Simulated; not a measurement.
# Nb2As2Se2, r2SCANh: a self-consistent calculation at fixed positions

Program: an electronic-structure code (development build), plane waves with its own PAW datasets. The cell is a known structure type with other elements put in, then strained and with its atoms displaced. It was generated, and needn't be a real material.

## Input

Lengths are in Å, energies in eV and positions fractional. Keys for the starting density, mixing and convergence are left out.

```yaml
crystal:
  lattice:
    - [0.003868, -0.001129, 5.054546]
    - [3.625061, 0.001997, 0.002777]
    - [1.814152, 6.465405, -2.527328]
  atoms:
    - { symbol: Nb, position: [0.615713, 0.872007, 0.238392] }
    - { symbol: Nb, position: [0.366639, 0.125886, 0.753789] }
    - { symbol: As, position: [0.220629, 0.499398, 0.00432] }
    - { symbol: As, position: [0.78149, 0.499179, 0.999205] }
    - { symbol: Se, position: [0.200059, 0.787172, 0.420021] }
    - { symbol: Se, position: [0.791088, 0.201827, 0.575604] }
kpoints:
  mp_grid: { grid: [2, 3, 2], shift: [0, 0, 0] }
magnetization:
  spin_polarized: false
scf:
  occupations: { method: fermi_dirac }
hamiltonian:
  pseudopotentials: { kind: paw }
  xc: r2scanh
basis:
  ecutwfc: 500
```

## Result

The hybrid ran on the mesh above. Its free energy and density were then corrected to a 4×5×3 mesh, by adding the change that an r2SCAN run showed between the two meshes.

- Free energy: -29814.1671 eV per cell, -4969.0279 eV per atom (its zero depends on the PAW datasets)
- Valence electrons: 88
- k-points at the start of the run: 8
- Spin: not polarised

Electrons near each atom are the smooth valence density's integral over a sphere (radii in Å: Nb 1.40, As 1.40, Se 1.40). The spheres may overlap, only waves up to 11 Å⁻¹ are summed, and the values aren't ionic charges.

| Atom | Electrons |
|---|---|
| Nb 1 | 11.09 |
| Nb 2 | 11.06 |
| As 3 | 14.40 |
| As 4 | 14.36 |
| Se 5 | 15.10 |
| Se 6 | 15.10 |

Long-wave Fourier components of the smooth valence density, as its integral over the cell times exp(-iG·r), in electrons:

| h k l | d, Å | Re | Im |
|---|---|---|---|
| 0 0 1 | 6.464 | 2.47 | -0.63 |
| 1 0 -1 | 4.708 | -3.72 | -0.34 |
| 1 0 0 | 4.707 | -1.36 | -0.57 |
| 0 1 1 | 3.491 | -5.13 | 0.76 |
| 0 1 0 | 3.489 | -4.82 | 0.20 |
| 1 0 -2 | 3.280 | -0.79 | 0.12 |
| 1 0 1 | 3.279 | -2.74 | 0.06 |
| 0 0 2 | 3.232 | 19.5 | -0.84 |
| 1 1 0 | 2.948 | 4.61 | 0.53 |
| 1 -1 -1 | 2.944 | 4.27 | -0.76 |
| 0 1 2 | 2.776 | -39.9 | -0.93 |
| 0 1 -1 | 2.772 | -41.3 | -0.43 |
| 1 1 1 | 2.683 | -21.5 | -1.36 |
| 1 1 -1 | 2.682 | -22.2 | -0.92 |

This state isn't known to be the ground state.
